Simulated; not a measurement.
# Ge4N4O2, r2SCAN: a self-consistent calculation at fixed positions

Program: an electronic-structure code (development build), plane waves with its own PAW datasets. The cell matches entry 1001315 of the Crystallography Open Database, at 0.990 times its volume per atom.

## Input

Lengths are in Å, energies in eV and positions fractional. Keys for the starting density, mixing and convergence are left out.

```yaml
crystal:
  lattice:
    - [4.61178049, 2.84012719, 0.0]
    - [4.61178049, -2.84012719, 0.0]
    - [0.0, 0.0, -5.05631346]
  atoms:
    - { symbol: Ge, position: [0.314, 0.02, 0.624] }
    - { symbol: Ge, position: [0.686, 0.98, 0.124] }
    - { symbol: Ge, position: [0.98, 0.686, 0.624] }
    - { symbol: Ge, position: [0.02, 0.314, 0.124] }
    - { symbol: "N", position: [0.337, 0.051, 0.283] }
    - { symbol: "N", position: [0.663, 0.949, 0.783] }
    - { symbol: "N", position: [0.949, 0.663, 0.283] }
    - { symbol: "N", position: [0.051, 0.337, 0.783] }
    - { symbol: O, position: [0.279, 0.721, 0.77] }
    - { symbol: O, position: [0.721, 0.279, 0.27] }
kpoints:
  mp_grid: { grid: [4, 4, 4], shift: [0.0, 0.0, 0.0] }
magnetization:
  spin_polarized: false
scf:
  occupations: { method: cold, width: 0.0504 }
  lower_state_search: "off"
hamiltonian:
  pseudopotentials: { kind: paw }
  xc: r2scan
basis:
  ecutwfc: 500
```

## Result

- Free energy: -19888.0569 eV per cell, -1988.8057 eV per atom (its zero depends on the PAW datasets)
- Energy extrapolated to zero smearing: -19888.0569 eV per cell
- Valence electrons: 88
- k-points at the start of the run: 21
- Spin: not polarised

Electrons near each atom are the smooth valence density's integral over a sphere (radii in Å: Ge 1.40, N 1.02, O 0.95). The spheres may overlap, only waves up to 11 Å⁻¹ are summed, and the values aren't ionic charges.

| Atom | Electrons |
|---|---|
| Ge 1 | 14.28 |
| Ge 2 | 14.28 |
| Ge 3 | 14.28 |
| Ge 4 | 14.28 |
| N 5 | 5.19 |
| N 6 | 5.19 |
| N 7 | 5.19 |
| N 8 | 5.19 |
| O 9 | 5.68 |
| O 10 | 5.68 |

Long-wave Fourier components of the smooth valence density, as its integral over the cell times exp(-iG·r), in electrons:

| h k l | d, Å | Re | Im |
|---|---|---|---|
| 0 1 0 | 4.837 | 15.6 | 0.00 |
| 1 0 0 | 4.837 | 15.6 | 0.00 |
| 1 1 0 | 4.612 | -25.4 | 0.00 |
| 0 1 1 | 3.495 | -16.7 | -11.2 |
| 0 1 -1 | 3.495 | 16.7 | -11.2 |
| 1 0 1 | 3.495 | 16.7 | 11.2 |
| 1 0 -1 | 3.495 | -16.7 | 11.2 |
| 1 -1 0 | 2.840 | -21.2 | 0.00 |
| 1 2 0 | 2.704 | -30.2 | 0.00 |
| 2 1 0 | 2.704 | -30.2 | 0.00 |
| 0 0 2 | 2.528 | -18.5 | -27.7 |
| 1 -1 1 | 2.476 | 9.18 | 26.1 |
| 1 -1 -1 | 2.476 | -9.18 | 26.1 |
| 0 2 0 | 2.418 | -0.70 | 0.00 |

This state isn't known to be the ground state.
